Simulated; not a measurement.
# Mn4Te7Sn, r2SCAN: a self-consistent calculation at fixed positions

Program: an electronic-structure code (development build), plane waves with its own PAW datasets. The cell is a crystal's, with a point defect. It was generated, and needn't be a real material.

## Input

Lengths are in Å, energies in eV and positions fractional. Keys for the starting density, mixing and convergence are left out.

```yaml
crystal:
  lattice:
    - [7.148643, 0.005558, 0.025755]
    - [0.005558, 7.066895, 0.179846]
    - [0.025755, 0.179846, 6.813528]
  atoms:
    - { symbol: Mn, position: [0.00586, 0.000953, 0.98883] }
    - { symbol: Mn, position: [0.50226, 0.997681, 0.500553] }
    - { symbol: Mn, position: [0.492187, 0.498364, 0.016517] }
    - { symbol: Mn, position: [0.990735, 0.48923, 0.497037] }
    - { symbol: Te, position: [0.381268, 0.399206, 0.371831] }
    - { symbol: Te, position: [0.113429, 0.610964, 0.890214] }
    - { symbol: Sn, position: [0.880217, 0.128028, 0.610948] }
    - { symbol: Te, position: [0.611862, 0.890849, 0.100467] }
    - { symbol: Te, position: [0.623266, 0.616617, 0.612873] }
    - { symbol: Te, position: [0.880353, 0.395474, 0.121782] }
    - { symbol: Te, position: [0.117976, 0.887384, 0.386984] }
    - { symbol: Te, position: [0.384864, 0.117746, 0.89566] }
kpoints:
  mp_grid: { grid: [3, 3, 3], shift: [0.0, 0.5, 0.0] }
magnetization:
  spin_polarized: false
scf:
  occupations: { method: fermi_dirac, width: 0.0876 }
  lower_state_search: "off"
hamiltonian:
  pseudopotentials: { kind: paw }
  xc: r2scan
basis:
  ecutwfc: 500
```

## Result

- Free energy: -70609.8856 eV per cell, -5884.1571 eV per atom (its zero depends on the PAW datasets)
- Energy extrapolated to zero smearing: -70609.5411 eV per cell
- Valence electrons: 186
- k-points at the start of the run: 14
- Spin: not polarised

Electrons near each atom are the smooth valence density's integral over a sphere (radii in Å: Mn 1.40, Te 1.40, Sn 1.40). The spheres may overlap, only waves up to 11 Å⁻¹ are summed, and the values aren't ionic charges.

| Atom | Electrons |
|---|---|
| Mn 1 | 13.96 |
| Mn 2 | 13.92 |
| Mn 3 | 14.07 |
| Mn 4 | 14.03 |
| Te 5 | 14.04 |
| Te 6 | 14.05 |
| Sn 7 | 12.15 |
| Te 8 | 14.07 |
| Te 9 | 14.01 |
| Te 10 | 14.06 |
| Te 11 | 14.04 |
| Te 12 | 14.08 |

Long-wave Fourier components of the smooth valence density, as its integral over the cell times exp(-iG·r), in electrons:

| h k l | d, Å | Re | Im |
|---|---|---|---|
| 1 0 0 | 7.149 | -1.43 | -0.85 |
| 0 1 0 | 7.060 | -3.26 | 0.34 |
| 0 0 1 | 6.807 | 2.89 | -3.52 |
| 0 1 1 | 5.032 | 0.61 | 2.55 |
| 1 1 0 | 5.026 | -2.41 | -2.21 |
| 1 -1 0 | 5.020 | -2.00 | -1.25 |
| 1 0 1 | 4.948 | -2.45 | -0.85 |
| 1 0 -1 | 4.912 | 0.07 | -3.72 |
| 0 1 -1 | 4.778 | 2.67 | -3.55 |
| 1 1 1 | 4.127 | 8.68 | 1.64 |
| 1 -1 -1 | 4.103 | 9.91 | 0.26 |
| 1 -1 1 | 3.980 | 10.5 | -1.16 |
| 1 1 -1 | 3.965 | 7.49 | 6.73 |
| 2 0 0 | 3.574 | 53.4 | -0.04 |

This state isn't known to be the ground state.
